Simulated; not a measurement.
# TaNMn3, r2SCAN: a self-consistent calculation at fixed positions

Program: an electronic-structure code (development build), plane waves with its own PAW datasets. The cell is a known structure type with other elements put in, at an estimated volume. It was generated, and needn't be a real material.

## Input

Lengths are in Å, energies in eV and positions fractional. Keys for the starting density, mixing and convergence are left out.

```yaml
crystal:
  lattice:
    - [3.957558, 0.0, 0.0]
    - [0.0, 3.957558, 0.0]
    - [0.0, 0.0, 3.957558]
  atoms:
    - { symbol: Ta, position: [0.0, 0.0, 0.0] }
    - { symbol: "N", position: [0.5, 0.5, 0.5] }
    - { symbol: Mn, position: [0.0, 0.5, 0.5] }
    - { symbol: Mn, position: [0.5, 0.0, 0.5] }
    - { symbol: Mn, position: [0.5, 0.5, 0.0] }
kpoints:
  mp_grid: { grid: [5, 5, 5], shift: [0.0, 0.0, 0.0] }
magnetization:
  spin_polarized: false
scf:
  occupations: { method: fermi_dirac }
  lower_state_search: "off"
hamiltonian:
  pseudopotentials: { kind: paw }
  xc: r2scan
basis:
  ecutwfc: 500
```

## Result

- Free energy: -22040.5953 eV per cell, -4408.1191 eV per atom (its zero depends on the PAW datasets)
- Energy extrapolated to zero smearing: -22040.5477 eV per cell
- Valence electrons: 63
- k-points at the start of the run: 10
- Spin: not polarised

Electrons near each atom are the smooth valence density's integral over a sphere (radii in Å: Ta 1.40, N 1.02, Mn 1.40). The spheres may overlap, only waves up to 11 Å⁻¹ are summed, and the values aren't ionic charges.

| Atom | Electrons |
|---|---|
| Ta 1 | 11.05 |
| N 2 | 5.07 |
| Mn 3 | 15.03 |
| Mn 4 | 15.03 |
| Mn 5 | 15.03 |

Long-wave Fourier components of the smooth valence density, as its integral over the cell times exp(-iG·r), in electrons:

| h k l | d, Å | Re | Im |
|---|---|---|---|
| 0 0 1 | 3.958 | -7.32 | 0.00 |
| 0 1 0 | 3.958 | -7.32 | 0.00 |
| 1 0 0 | 3.958 | -7.32 | 0.00 |
| 0 1 1 | 2.798 | -0.97 | 0.00 |
| 0 1 -1 | 2.798 | -0.97 | 0.00 |
| 1 0 1 | 2.798 | -0.97 | 0.00 |
| 1 0 -1 | 2.798 | -0.97 | 0.00 |
| 1 1 0 | 2.798 | -0.97 | 0.00 |
| 1 -1 0 | 2.798 | -0.97 | 0.00 |
| 1 1 1 | 2.285 | 27.2 | 0.00 |
| 1 1 -1 | 2.285 | 27.2 | 0.00 |
| 1 -1 1 | 2.285 | 27.2 | 0.00 |
| 1 -1 -1 | 2.285 | 27.2 | 0.00 |
| 0 0 2 | 1.979 | 27.5 | 0.00 |

This state isn't known to be the ground state.
